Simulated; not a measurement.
# ScSi2RhAl2Li, r2SCAN: a self-consistent calculation at fixed positions

Program: an electronic-structure code (development build), plane waves with its own PAW datasets. The cell is a stack of two films. It was generated, and needn't be a real material.

## Input

Lengths are in Å, energies in eV and positions fractional. Keys for the starting density, mixing and convergence are left out.

```yaml
crystal:
  lattice:
    - [3.965021, -0.027386, -0.009531]
    - [-1.952428, -4.546828, -0.021779]
    - [-0.015404, 0.039056, 6.497323]
  atoms:
    - { symbol: Sc, position: [0.2865, 0.284849, 0.212597] }
    - { symbol: Si, position: [0.638025, 0.870778, 0.113962] }
    - { symbol: Si, position: [0.008908, 0.748226, 0.28342] }
    - { symbol: Rh, position: [0.711658, 0.333736, 0.68759] }
    - { symbol: Al, position: [0.301359, 0.611667, 0.559692] }
    - { symbol: Al, position: [0.955476, 0.037458, 0.76865] }
    - { symbol: Li, position: [0.356824, 0.698422, 0.890568] }
kpoints:
  mp_grid: { grid: [5, 4, 3], shift: [0.5, 0.0, 0.5] }
magnetization:
  spin_polarized: true
scf:
  occupations: { method: gaussian, width: 0.0139 }
hamiltonian:
  pseudopotentials: { kind: paw }
  xc: r2scan
basis:
  ecutwfc: 500
```

## Result

- Free energy: -11117.3716 eV per cell, -1588.1959 eV per atom (its zero depends on the PAW datasets)
- Energy extrapolated to zero smearing: -11117.3714 eV per cell
- Valence electrons: 45
- k-points at the start of the run: 31
- Spin: collinear, with every site's spin moment under 0.01 μB

Electrons near each atom are the smooth valence density's integral over a sphere (radii in Å: Sc 1.40, Si 1.40, Rh 1.40, Al 1.40, Li 1.40). The spheres may overlap, only waves up to 11 Å⁻¹ are summed, and the values aren't ionic charges.

| Atom | Electrons |
|---|---|
| Sc 1 | 9.64 |
| Si 2 | 3.84 |
| Si 3 | 3.69 |
| Rh 4 | 16.43 |
| Al 5 | 2.35 |
| Al 6 | 2.48 |
| Li 7 | 3.68 |

Long-wave Fourier components of the smooth valence density, as its integral over the cell times exp(-iG·r), in electrons:

| h k l | d, Å | Re | Im |
|---|---|---|---|
| 0 0 1 | 6.497 | -1.66 | 4.45 |
| 0 1 0 | 4.560 | -7.61 | -13.2 |
| 0 1 -1 | 3.753 | -1.05 | 8.93 |
| 0 1 1 | 3.712 | 7.54 | -0.73 |
| 1 0 0 | 3.654 | -4.69 | 3.96 |
| 1 -1 0 | 3.618 | -2.32 | -5.44 |
| 0 0 2 | 3.248 | -15.0 | -10.3 |
| 1 0 -1 | 3.197 | 14.0 | -3.50 |
| 1 0 1 | 3.173 | -15.8 | -7.43 |
| 1 -1 1 | 3.162 | 9.41 | -9.26 |
| 1 -1 -1 | 3.160 | -0.80 | 19.2 |
| 0 1 -2 | 2.661 | 13.8 | 7.65 |
| 0 1 2 | 2.631 | -5.47 | 13.8 |
| 1 0 -2 | 2.439 | -3.63 | -3.19 |

This state isn't known to be the ground state.
